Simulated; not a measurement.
# K4Os2Cl12, PBE: a self-consistent calculation at fixed positions

Program: an electronic-structure code (development build), plane waves with its own PAW datasets. The cell is a slab in vacuum. It was generated, and needn't be a real material.

## Input

Lengths are in Å, energies in eV and positions fractional. Keys for the starting density, mixing and convergence are left out.

```yaml
crystal:
  lattice:
    - [6.909509, 0.0, 0.0]
    - [-3.489759, -5.871299, 0.0]
    - [0.0, 0.0, 25.34316155]
  atoms:
    - { symbol: K, position: [0.495106, 0.489581, 0.44111095] }
    - { symbol: K, position: [0.798058, 0.194494, 0.6646038] }
    - { symbol: K, position: [0.825592, 0.166291, 0.3367787] }
    - { symbol: K, position: [0.152987, 0.87422, 0.55065327] }
    - { symbol: Os, position: [0.15162, 0.840605, 0.38668685] }
    - { symbol: Os, position: [0.49474, 0.508091, 0.60770831] }
    - { symbol: Cl, position: [0.468225, 0.01758, 0.4352931] }
    - { symbol: Cl, position: [0.795015, 0.684723, 0.65908943] }
    - { symbol: Cl, position: [0.008522, 0.00681, 0.43992419] }
    - { symbol: Cl, position: [0.301382, 0.673622, 0.65584002] }
    - { symbol: Cl, position: [0.848725, 0.675832, 0.33910945] }
    - { symbol: Cl, position: [0.15604, 0.362006, 0.54608634] }
    - { symbol: Cl, position: [0.311046, 0.670145, 0.33916949] }
    - { symbol: Cl, position: [0.639375, 0.346134, 0.55073798] }
    - { symbol: Cl, position: [0.323766, 0.175912, 0.3353962] }
    - { symbol: Cl, position: [0.634548, 0.850003, 0.55180796] }
    - { symbol: Cl, position: [0.011009, 0.532491, 0.44303214] }
    - { symbol: Cl, position: [0.340379, 0.199172, 0.65668137] }
kpoints:
  mp_grid: { grid: [3, 3, 1], shift: [0.0, 0.5, 0.0] }
magnetization:
  spin_polarized: false
scf:
  occupations: { method: fermi_dirac }
  lower_state_search: "off"
hamiltonian:
  pseudopotentials: { kind: paw }
  xc: pbe
efield:
  axis: 3
  dipole_correction: true
basis:
  ecutwfc: 420
```

## Result

- Free energy: -41893.3571 eV per cell, -2327.4087 eV per atom (its zero depends on the PAW datasets)
- Energy extrapolated to zero smearing: -41893.0569 eV per cell
- Valence electrons: 152
- k-points at the start of the run: 5
- Spin: not polarised

Electrons near each atom are the smooth valence density's integral over a sphere (radii in Å: K 1.40, Os 1.40, Cl 1.28). The spheres may overlap, only waves up to 11 Å⁻¹ are summed, and the values aren't ionic charges.

| Atom | Electrons |
|---|---|
| K 1 | 7.81 |
| K 2 | 7.78 |
| K 3 | 7.79 |
| K 4 | 7.80 |
| Os 5 | 15.20 |
| Os 6 | 14.89 |
| Cl 7 | 6.33 |
| Cl 8 | 6.32 |
| Cl 9 | 6.30 |
| Cl 10 | 6.20 |
| Cl 11 | 6.38 |
| Cl 12 | 6.18 |
| Cl 13 | 6.28 |
| Cl 14 | 6.25 |
| Cl 15 | 6.25 |
| Cl 16 | 6.20 |
| Cl 17 | 6.28 |
| Cl 18 | 6.35 |

Long-wave Fourier components of the smooth valence density, as the integral over the cell of the density times exp(-iG·r), in electrons:

| h k l | d, Å | Re | Im |
|---|---|---|---|
| 0 0 1 | 25.343 | -112 | -2.53 |
| 0 0 2 | 12.672 | 24.9 | 2.54 |
| 0 0 3 | 8.448 | 41.0 | -0.28 |
| 0 0 4 | 6.336 | -47.8 | -1.96 |
| 1 -1 0 | 5.971 | 7.15 | -14.6 |
| 1 0 0 | 5.939 | -6.61 | -13.1 |
| 0 1 0 | 5.871 | -6.02 | 9.57 |
| 1 -1 1 | 5.811 | -15.9 | 22.7 |
| 1 -1 -1 | 5.811 | 2.32 | 1.29 |
| 1 0 1 | 5.783 | -3.06 | -4.00 |
| 1 0 -1 | 5.783 | 14.4 | 26.9 |
| 0 1 1 | 5.720 | 12.1 | -21.8 |
| 0 1 -1 | 5.720 | -1.85 | 5.37 |
| 1 -1 2 | 5.401 | 18.5 | -21.4 |

This state isn't known to be the ground state.
